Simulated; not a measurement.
# Sr4Mg8, a composed functional: a self-consistent calculation at fixed positions

Program: an electronic-structure code (development build), plane waves with its own PAW datasets. The cell is a slab in vacuum. It was generated, and needn't be a real material.

## Input

Lengths are in Å, energies in eV and positions fractional. Keys for the starting density, mixing and convergence are left out.

```yaml
crystal:
  lattice:
    - [6.981046, 0.0, 0.0]
    - [-0.150943, 10.596734, 0.0]
    - [0.0, 0.0, 20.93874119]
  atoms:
    - { symbol: Sr, position: [0.196953, 0.055338, 0.5902673] }
    - { symbol: Sr, position: [0.257309, 0.574018, 0.40594609] }
    - { symbol: Sr, position: [0.20286, 0.420327, 0.59405392] }
    - { symbol: Sr, position: [0.214138, 0.933861, 0.42233425] }
    - { symbol: Mg, position: [0.735583, 0.99633, 0.50842164] }
    - { symbol: Mg, position: [0.752371, 0.473578, 0.50805069] }
    - { symbol: Mg, position: [0.488452, 0.233193, 0.46599783] }
    - { symbol: Mg, position: [0.482133, 0.739777, 0.54575046] }
    - { symbol: Mg, position: [0.741963, 0.251808, 0.59127983] }
    - { symbol: Mg, position: [0.028588, 0.718097, 0.5560667] }
    - { symbol: Mg, position: [0.956758, 0.219282, 0.45839029] }
    - { symbol: Mg, position: [0.773429, 0.759095, 0.41002014] }
kpoints:
  mp_grid: { grid: [3, 2, 1], shift: [0.5, 0.0, 0.0] }
magnetization:
  spin_polarized: false
scf:
  occupations: { method: gaussian, width: 0.214 }
  lower_state_search: "off"
hamiltonian:
  pseudopotentials: { kind: paw }
  xc: { exchange: r2scan, correlation: pbe }
efield:
  axis: 3
  dipole_correction: true
  amplitude: 0.146
basis:
  ecutwfc: 500
```

## Result

- Free energy: -29624.7961 eV per cell, -2468.7330 eV per atom (its zero depends on the PAW datasets)
- Energy extrapolated to zero smearing: -29624.6660 eV per cell
- Valence electrons: 120
- k-points at the start of the run: 4
- Spin: not polarised

Electrons near each atom are the smooth valence density's integral over a sphere (radii in Å: Sr 1.40, Mg 1.40). The spheres may overlap, only waves up to 11 Å⁻¹ are summed, and the values aren't ionic charges.

| Atom | Electrons |
|---|---|
| Sr 1 | 7.95 |
| Sr 2 | 7.91 |
| Sr 3 | 7.94 |
| Sr 4 | 7.96 |
| Mg 5 | 8.74 |
| Mg 6 | 8.71 |
| Mg 7 | 8.71 |
| Mg 8 | 8.66 |
| Mg 9 | 8.74 |
| Mg 10 | 8.69 |
| Mg 11 | 8.73 |
| Mg 12 | 8.66 |

Long-wave Fourier components of the smooth valence density, as its integral over the cell times exp(-iG·r), in electrons:

| h k l | d, Å | Re | Im |
|---|---|---|---|
| 0 0 1 | 20.939 | -108 | 3.22 |
| 0 1 0 | 10.597 | 1.71 | -1.01 |
| 0 0 2 | 10.469 | 75.9 | -5.40 |
| 0 1 1 | 9.455 | 5.88 | 0.19 |
| 0 1 -1 | 9.455 | -10.0 | 2.50 |
| 0 1 2 | 7.448 | -7.53 | 0.23 |
| 0 1 -2 | 7.448 | 13.2 | -4.75 |
| 1 0 0 | 6.980 | 6.36 | 4.26 |
| 0 0 3 | 6.980 | -37.0 | 5.88 |
| 1 0 1 | 6.622 | -4.36 | -4.93 |
| 1 0 -1 | 6.622 | -5.42 | -7.43 |
| 1 -1 0 | 5.868 | -5.15 | 0.30 |
| 0 1 3 | 5.829 | 1.50 | -0.39 |
| 0 1 -3 | 5.829 | -8.16 | 7.56 |

This state isn't known to be the ground state.
